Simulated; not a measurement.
# P2Pd2SrCo2TiSn, PBE: a self-consistent calculation at fixed positions

Program: an electronic-structure code (development build), plane waves with its own PAW datasets. The cell is a stack of two films. It was generated, and needn't be a real material.

## Input

Lengths are in Å, energies in eV and positions fractional. Keys for the starting density, mixing and convergence are left out.

```yaml
crystal:
  lattice:
    - [5.092677, 0.118308, 0.08241]
    - [1.804221, -3.91889, 0.026603]
    - [0.131106, 0.008436, 8.350809]
  atoms:
    - { symbol: P, position: [0.921507, 0.726523, 0.040328] }
    - { symbol: P, position: [0.530974, 0.908243, 0.163537] }
    - { symbol: Pd, position: [0.315349, 0.516454, 0.244182] }
    - { symbol: Pd, position: [0.470225, 0.947683, 0.532397] }
    - { symbol: Sr, position: [0.88942, 0.244753, 0.387287] }
    - { symbol: Co, position: [0.240889, 0.040453, 0.857945] }
    - { symbol: Co, position: [0.583284, 0.371055, 0.666656] }
    - { symbol: Ti, position: [0.580453, 0.374686, 0.942676] }
    - { symbol: Sn, position: [0.915055, 0.709754, 0.762008] }
kpoints:
  mp_grid: { grid: [4, 5, 2], shift: [0.0, 0.0, 0.0] }
magnetization:
  spin_polarized: false
scf:
  occupations: { method: fermi_dirac }
  lower_state_search: "off"
hamiltonian:
  pseudopotentials: { kind: paw }
  xc: pbe
basis:
  ecutwfc: 420
```

## Result

- Free energy: -37777.4521 eV per cell, -4197.4947 eV per atom (its zero depends on the PAW datasets)
- Energy extrapolated to zero smearing: -37777.3175 eV per cell
- Valence electrons: 116
- k-points at the start of the run: 22
- Spin: not polarised

Electrons near each atom are the smooth valence density's integral over a sphere (radii in Å: P 1.39, Pd 1.40, Sr 1.40, Co 1.39, Ti 1.40, Sn 1.40). The spheres may overlap, only waves up to 11 Å⁻¹ are summed, and the values aren't ionic charges.

| Atom | Electrons |
|---|---|
| P 1 | 4.92 |
| P 2 | 4.81 |
| Pd 3 | 17.40 |
| Pd 4 | 17.26 |
| Sr 5 | 8.15 |
| Co 6 | 16.30 |
| Co 7 | 16.70 |
| Ti 8 | 10.85 |
| Sn 9 | 12.40 |

Long-wave Fourier components of the smooth valence density, as its integral over the cell times exp(-iG·r), in electrons:

| h k l | d, Å | Re | Im |
|---|---|---|---|
| 0 0 1 | 8.348 | -2.78 | 19.5 |
| 1 0 0 | 4.674 | -26.7 | -7.18 |
| 0 0 2 | 4.174 | -12.6 | 4.65 |
| 1 0 1 | 4.131 | 0.07 | -10.2 |
| 1 0 -1 | 4.028 | 21.4 | -4.79 |
| 0 1 0 | 3.960 | -3.27 | -6.34 |
| 1 1 0 | 3.873 | 6.76 | 1.41 |
| 0 1 -1 | 3.579 | -7.66 | -10.4 |
| 0 1 1 | 3.576 | -1.76 | 12.8 |
| 1 1 1 | 3.546 | 14.2 | 0.24 |
| 1 1 -1 | 3.482 | -4.78 | 6.77 |
| 1 0 2 | 3.160 | 1.22 | 24.9 |
| 1 0 -2 | 3.068 | -20.7 | -8.47 |
| 0 1 -2 | 2.874 | 15.3 | -14.7 |

This state isn't known to be the ground state.
